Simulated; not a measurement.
# Mn2F6Cs2, r2SCAN: a self-consistent calculation at fixed positions

Program: an electronic-structure code (development build), plane waves with its own PAW datasets. The cell is a known structure type with other elements put in, at an estimated volume. It was generated, and needn't be a real material.

## Input

Lengths are in Å, energies in eV and positions fractional. Keys for the starting density, mixing and convergence are left out.

```yaml
crystal:
  lattice:
    - [0.0, 4.32464472, 4.32464472]
    - [4.32464472, 0.0, 4.32464472]
    - [4.32464472, 4.32464472, 0.0]
  atoms:
    - { symbol: Mn, position: [0.0, 0.0, 0.0], spin: 5.0 }
    - { symbol: Mn, position: [0.5, 0.5, 0.5], spin: -5.0 }
    - { symbol: F, position: [0.75, 0.25, 0.25] }
    - { symbol: F, position: [0.25, 0.75, 0.75] }
    - { symbol: F, position: [0.25, 0.75, 0.25] }
    - { symbol: F, position: [0.75, 0.25, 0.75] }
    - { symbol: F, position: [0.25, 0.25, 0.75] }
    - { symbol: F, position: [0.75, 0.75, 0.25] }
    - { symbol: Cs, position: [0.25, 0.25, 0.25] }
    - { symbol: Cs, position: [0.75, 0.75, 0.75] }
kpoints:
  mp_grid: { grid: [4, 4, 4], shift: [0.0, 0.0, 0.0] }
magnetization:
  spin_polarized: true
scf:
  occupations: { method: fermi_dirac, width: 0.0336 }
hamiltonian:
  pseudopotentials: { kind: paw }
  xc: r2scan
basis:
  ecutwfc: 500
```

## Result

- Free energy: -24050.7731 eV per cell, -2405.0773 eV per atom (its zero depends on the PAW datasets)
- Energy extrapolated to zero smearing: -24050.7731 eV per cell
- Valence electrons: 90
- k-points at the start of the run: 8
- Spin: collinear
- Total spin moment of the cell: about 0.0 μB

Electrons near each atom are the smooth valence density's integral over a sphere (radii in Å: Mn 1.40, F 0.96, Cs 1.40). The spheres may overlap, only waves up to 11 Å⁻¹ are summed, and the values aren't ionic charges. The spin moments are the program's own, from other spheres that don't overlap.

| Atom | Electrons | Spin moment, μB |
|---|---|---|
| Mn 1 | 13.95 | 4.27 |
| Mn 2 | 13.95 | -4.27 |
| F 3 | 6.74 | 0.00 |
| F 4 | 6.74 | 0.00 |
| F 5 | 6.74 | 0.00 |
| F 6 | 6.74 | 0.00 |
| F 7 | 6.74 | 0.00 |
| F 8 | 6.74 | 0.00 |
| Cs 9 | 6.72 | 0.00 |
| Cs 10 | 6.72 | 0.00 |

Long-wave Fourier components of the smooth valence density, as its integral over the cell times exp(-iG·r), in electrons:

| h k l | d, Å | Re | Im |
|---|---|---|---|
| 0 1 1 | 4.325 | 26.6 | 0.00 |
| 1 0 1 | 4.325 | 26.6 | 0.00 |
| 1 1 0 | 4.325 | 26.6 | 0.00 |
| 0 1 -1 | 3.058 | 15.8 | 0.00 |
| 1 0 -1 | 3.058 | 15.8 | 0.00 |
| 1 1 2 | 3.058 | 15.8 | 0.00 |
| 1 2 1 | 3.058 | 15.8 | 0.00 |
| 1 -1 0 | 3.058 | 15.8 | 0.00 |
| 2 1 1 | 3.058 | 15.8 | 0.00 |
| 0 0 2 | 2.497 | -14.8 | 0.00 |
| 0 2 0 | 2.497 | -14.8 | 0.00 |
| 2 0 0 | 2.497 | -14.8 | 0.00 |
| 2 2 2 | 2.497 | -14.8 | 0.00 |
| 0 2 2 | 2.162 | 44.6 | 0.00 |

This state isn't known to be the ground state.
